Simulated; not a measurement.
# Ti, a composed functional: a self-consistent calculation at fixed positions

Program: an electronic-structure code (development build), plane waves with its own PAW datasets. The cell is a known structure type with other elements put in, then strained and with its atoms displaced. It was generated, and needn't be a real material.

## Input

Lengths are in Å, energies in eV and positions fractional. Keys for the starting density, mixing and convergence are left out.

```yaml
crystal:
  lattice:
    - [-1.514161, 1.514173, 1.514185]
    - [1.514164, -1.514155, 1.514169]
    - [1.514176, 1.514169, -1.514167]
  atoms:
    - { symbol: Ti, position: [0.018059, 0.122532, 0.015217] }
kpoints:
  mp_grid: { grid: [8, 8, 8], shift: [0.5, 0.5, 0.5] }
magnetization:
  spin_polarized: true
scf:
  occupations: { method: gaussian, width: 0.0118 }
hamiltonian:
  pseudopotentials: { kind: paw }
  xc:
    exchange: { pbe: { weight: 1.0, kappa: 0.712, mu: 0.2562 } }
    correlation: { pbe: { weight: 1.0, beta: 0.0388 } }
basis:
  ecutwfc: 420
```

## Result

- Free energy: -2513.7126 eV per cell, -2513.7126 eV per atom (its zero depends on the PAW datasets)
- Energy extrapolated to zero smearing: -2513.7125 eV per cell
- Valence electrons: 12
- k-points at the start of the run: 144
- Spin: collinear
- Total spin moment of the cell: about 0.0 μB

Electrons near each atom are the smooth valence density's integral over a sphere (radii in Å: Ti 1.40). The spheres may overlap, only waves up to 11 Å⁻¹ are summed, and the values aren't ionic charges. The spin moments are the program's own, from other spheres that don't overlap.

| Atom | Electrons | Spin moment, μB |
|---|---|---|
| Ti 1 | 11.45 | 0.03 |

Long-wave Fourier components of the smooth valence density, as its integral over the cell times exp(-iG·r), in electrons:

| h k l | d, Å | Re | Im |
|---|---|---|---|
| 0 0 1 | 2.141 | 5.25 | -0.50 |
| 1 0 0 | 2.141 | 5.24 | -0.60 |
| 0 1 0 | 2.141 | 3.79 | -3.67 |
| 1 0 -1 | 2.141 | 5.27 | -0.09 |
| 0 1 -1 | 2.141 | 4.12 | -3.29 |
| 1 -1 0 | 2.141 | 4.18 | 3.22 |
| 1 -1 -1 | 1.514 | 2.27 | 2.12 |
| 1 1 -1 | 1.514 | 2.19 | -2.20 |
| 1 -1 1 | 1.514 | 2.63 | 1.65 |
| 1 0 1 | 1.236 | 1.76 | -0.37 |
| 0 1 1 | 1.236 | 1.17 | -1.37 |
| 1 1 0 | 1.236 | 1.14 | -1.39 |
| 1 0 -2 | 1.236 | 1.79 | 0.14 |
| 2 0 -1 | 1.236 | 1.78 | -0.23 |

This state isn't known to be the ground state.
